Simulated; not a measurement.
# YSc, a composed functional: a self-consistent calculation at fixed positions

Program: an electronic-structure code (development build), plane waves with its own PAW datasets. The cell is a known structure type with other elements put in, at an estimated volume. It was generated, and needn't be a real material.

## Input

Lengths are in Å, energies in eV and positions fractional. Keys for the starting density, mixing and convergence are left out.

```yaml
crystal:
  lattice:
    - [3.523731, 0.0, 0.0]
    - [0.0, 3.523731, 0.0]
    - [0.0, 0.0, 3.523731]
  atoms:
    - { symbol: "Y", position: [0.5, 0.5, 0.5] }
    - { symbol: Sc, position: [0.0, 0.0, 0.0] }
kpoints:
  mp_grid: { grid: [5, 5, 5], shift: [0.0, 0.0, 0.0] }
magnetization:
  spin_polarized: false
scf:
  occupations: { method: fermi_dirac, width: 0.0663 }
  lower_state_search: "off"
hamiltonian:
  pseudopotentials: { kind: paw }
  xc: { exchange: rpbe, correlation: lda }
basis:
  ecutwfc: 420
```

## Result

- Free energy: -6060.2601 eV per cell, -3030.1301 eV per atom (its zero depends on the PAW datasets)
- Energy extrapolated to zero smearing: -6060.2397 eV per cell
- Valence electrons: 22
- k-points at the start of the run: 10
- Spin: not polarised

Electrons near each atom are the smooth valence density's integral over a sphere (radii in Å: Y 1.40, Sc 1.40). The spheres may overlap, only waves up to 11 Å⁻¹ are summed, and the values aren't ionic charges.

| Atom | Electrons |
|---|---|
| Y 1 | 9.21 |
| Sc 2 | 9.75 |

Long-wave Fourier components of the smooth valence density, as its integral over the cell times exp(-iG·r), in electrons:

| h k l | d, Å | Re | Im |
|---|---|---|---|
| 0 0 1 | 3.524 | 0.94 | 0.00 |
| 0 1 0 | 3.524 | 0.94 | 0.00 |
| 1 0 0 | 3.524 | 0.94 | 0.00 |
| 0 1 1 | 2.492 | 9.45 | 0.00 |
| 0 1 -1 | 2.492 | 9.45 | 0.00 |
| 1 0 1 | 2.492 | 9.45 | 0.00 |
| 1 0 -1 | 2.492 | 9.45 | 0.00 |
| 1 1 0 | 2.492 | 9.45 | 0.00 |
| 1 -1 0 | 2.492 | 9.45 | 0.00 |
| 1 1 1 | 2.034 | 1.18 | 0.00 |
| 1 1 -1 | 2.034 | 1.18 | 0.00 |
| 1 -1 1 | 2.034 | 1.18 | 0.00 |
| 1 -1 -1 | 2.034 | 1.18 | 0.00 |
| 0 0 2 | 1.762 | 5.69 | 0.00 |

This state isn't known to be the ground state.
